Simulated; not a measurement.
# Y2S2F8, PBE: a self-consistent calculation at fixed positions

Program: an electronic-structure code (development build), plane waves with its own PAW datasets. The cell is a known structure type with other elements put in, at an estimated volume. It was generated, and needn't be a real material.

## Input

Lengths are in Å, energies in eV and positions fractional. Keys for the starting density, mixing and convergence are left out.

```yaml
crystal:
  lattice:
    - [-3.23384, 0.0, 3.617956]
    - [0.0, -7.246294, 0.0]
    - [3.23384, 0.0, 3.617956]
  atoms:
    - { symbol: "Y", position: [0.654, 0.25, 0.346] }
    - { symbol: "Y", position: [0.346, 0.75, 0.654] }
    - { symbol: S, position: [0.846, 0.75, 0.154] }
    - { symbol: S, position: [0.154, 0.25, 0.846] }
    - { symbol: F, position: [0.704, 0.92, 0.296] }
    - { symbol: F, position: [0.296, 0.08, 0.704] }
    - { symbol: F, position: [0.704, 0.58, 0.296] }
    - { symbol: F, position: [0.296, 0.42, 0.704] }
    - { symbol: F, position: [0.153, 0.75, 0.193] }
    - { symbol: F, position: [0.193, 0.25, 0.153] }
    - { symbol: F, position: [0.807, 0.75, 0.847] }
    - { symbol: F, position: [0.847, 0.25, 0.807] }
kpoints:
  mp_grid: { grid: [4, 3, 4], shift: [0.0, 0.0, 0.0] }
magnetization:
  spin_polarized: false
scf:
  occupations: { method: fermi_dirac, width: 0.092 }
  lower_state_search: "off"
hamiltonian:
  pseudopotentials: { kind: paw }
  xc: pbe
basis:
  ecutwfc: 420
```

## Result

- Free energy: -15940.3796 eV per cell, -1328.3650 eV per atom (its zero depends on the PAW datasets)
- Energy extrapolated to zero smearing: -15940.1932 eV per cell
- Valence electrons: 90
- k-points at the start of the run: 14
- Spin: not polarised

Electrons near each atom are the smooth valence density's integral over a sphere (radii in Å: Y 1.40, S 1.32, F 0.96). The spheres may overlap, only waves up to 11 Å⁻¹ are summed, and the values aren't ionic charges.

| Atom | Electrons |
|---|---|
| Y 1 | 8.98 |
| Y 2 | 8.98 |
| S 3 | 9.83 |
| S 4 | 9.83 |
| F 5 | 6.92 |
| F 6 | 6.92 |
| F 7 | 6.92 |
| F 8 | 6.92 |
| F 9 | 6.92 |
| F 10 | 6.92 |
| F 11 | 6.92 |
| F 12 | 6.92 |

Long-wave Fourier components of the smooth valence density, as its integral over the cell times exp(-iG·r), in electrons:

| h k l | d, Å | Re | Im |
|---|---|---|---|
| 0 0 1 | 4.822 | 0.20 | 0.00 |
| 1 0 0 | 4.822 | 0.20 | 0.00 |
| 0 1 1 | 4.014 | 6.88 | 0.00 |
| 0 1 -1 | 4.014 | -6.88 | 0.00 |
| 1 1 0 | 4.014 | -6.88 | 0.00 |
| 1 -1 0 | 4.014 | 6.88 | 0.00 |
| 0 2 0 | 3.623 | -29.8 | 0.00 |
| 1 0 1 | 3.618 | 29.1 | 0.00 |
| 1 0 -1 | 3.234 | -2.91 | 0.00 |
| 1 1 -1 | 2.953 | -13.8 | 0.00 |
| 1 -1 -1 | 2.953 | 13.8 | 0.00 |
| 0 2 1 | 2.897 | -9.72 | 0.00 |
| 0 2 -1 | 2.897 | -9.72 | 0.00 |
| 1 2 0 | 2.897 | -9.72 | 0.00 |

This state isn't known to be the ground state.
